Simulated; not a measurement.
# Sb2Cr3S2, PBEsol with spin-orbit coupling: a self-consistent calculation at fixed positions

Program: an electronic-structure code (development build), plane waves with its own PAW datasets. The cell is a known structure type with other elements put in, at an estimated volume. It was generated, and needn't be a real material.

## Input

Lengths are in Å, energies in eV and positions fractional. Keys for the starting density, mixing and convergence are left out.

```yaml
crystal:
  lattice:
    - [2.767975, -1.598089, -4.52008]
    - [0.0, 3.196187, -4.52008]
    - [2.767975, 1.598089, 4.52008]
  atoms:
    - { symbol: Sb, position: [0.0, 0.0, 0.0] }
    - { symbol: Sb, position: [0.5, 0.5, 0.5] }
    - { symbol: Cr, position: [0.5, 0.0, 0.5], spin: 3, spin_axis: [0.5, 0.28867, 0.8165] }
    - { symbol: Cr, position: [0.0, 0.5, 0.5], spin: -3, spin_axis: [0.5, 0.28867, 0.8165] }
    - { symbol: Cr, position: [0.0, 0.0, 0.5], spin: 3, spin_axis: [0.5, 0.28867, 0.8165] }
    - { symbol: S, position: [0.285, 0.285, 0.855] }
    - { symbol: S, position: [0.715, 0.715, 0.145] }
kpoints:
  mp_grid: { grid: [4, 4, 4], shift: [0.0, 0.0, 0.0] }
magnetization:
  noncollinear: true
  spin_orbit: true
scf:
  occupations: { method: methfessel_paxton, width: 0.0189 }
hamiltonian:
  pseudopotentials: { kind: paw_fr }
  xc: pbesol
basis:
  ecutwfc: 420
```

## Result

- Free energy: -24640.3427 eV per cell, -3520.0490 eV per atom (its zero depends on the PAW datasets)
- Energy extrapolated to zero smearing: -24640.3427 eV per cell
- Valence electrons: 84
- k-points at the start of the run: 36
- Spin: spinor wavefunctions
- Total spin moment of the cell: about (4.3, -2.0, 0.0) μB

Electrons near each atom are the smooth valence density's integral over a sphere (radii in Å: Sb 1.40, Cr 1.40, S 1.32). The spheres may overlap, only waves up to 11 Å⁻¹ are summed, and the values aren't ionic charges. The spin moments are the program's own, under a smooth weight round each atom that overlaps its neighbours', so an atom can show some of a neighbour's spin and they needn't add up to the total.

| Atom | Electrons | Spin moment (x, y, z), μB |
|---|---|---|
| Sb 1 | 13.16 | -0.05, 0.03, 0.00 |
| Sb 2 | 13.16 | -0.04, 0.02, 0.00 |
| Cr 3 | 13.72 | 0.67, -1.69, -0.09 |
| Cr 4 | 13.72 | 1.74, 0.43, -0.14 |
| Cr 5 | 13.72 | 1.57, -0.64, 0.19 |
| S 6 | 5.53 | 0.04, -0.02, 0.00 |
| S 7 | 5.53 | 0.04, -0.02, 0.00 |

Long-wave Fourier components of the smooth valence density, as its integral over the cell times exp(-iG·r), in electrons:

| h k l | d, Å | Re | Im |
|---|---|---|---|
| 0 1 0 | 4.520 | 9.77 | 0.00 |
| 0 0 1 | 4.520 | -29.5 | 0.00 |
| 1 0 0 | 4.520 | 9.77 | 0.00 |
| 1 1 -1 | 4.520 | 9.76 | 0.00 |
| 0 1 -1 | 3.914 | 3.78 | 0.00 |
| 1 1 0 | 3.914 | 3.79 | 0.00 |
| 1 0 -1 | 3.914 | 3.78 | 0.00 |
| 0 1 1 | 2.768 | 10.5 | 0.00 |
| 1 -1 0 | 2.768 | 12.0 | 0.00 |
| 1 0 1 | 2.768 | 10.5 | 0.00 |
| 1 2 -1 | 2.768 | 12.1 | 0.00 |
| 1 1 -2 | 2.768 | 10.5 | 0.00 |
| 2 1 -1 | 2.768 | 12.1 | 0.00 |
| 1 -1 -1 | 2.361 | 9.59 | 0.00 |

This state isn't known to be the ground state.
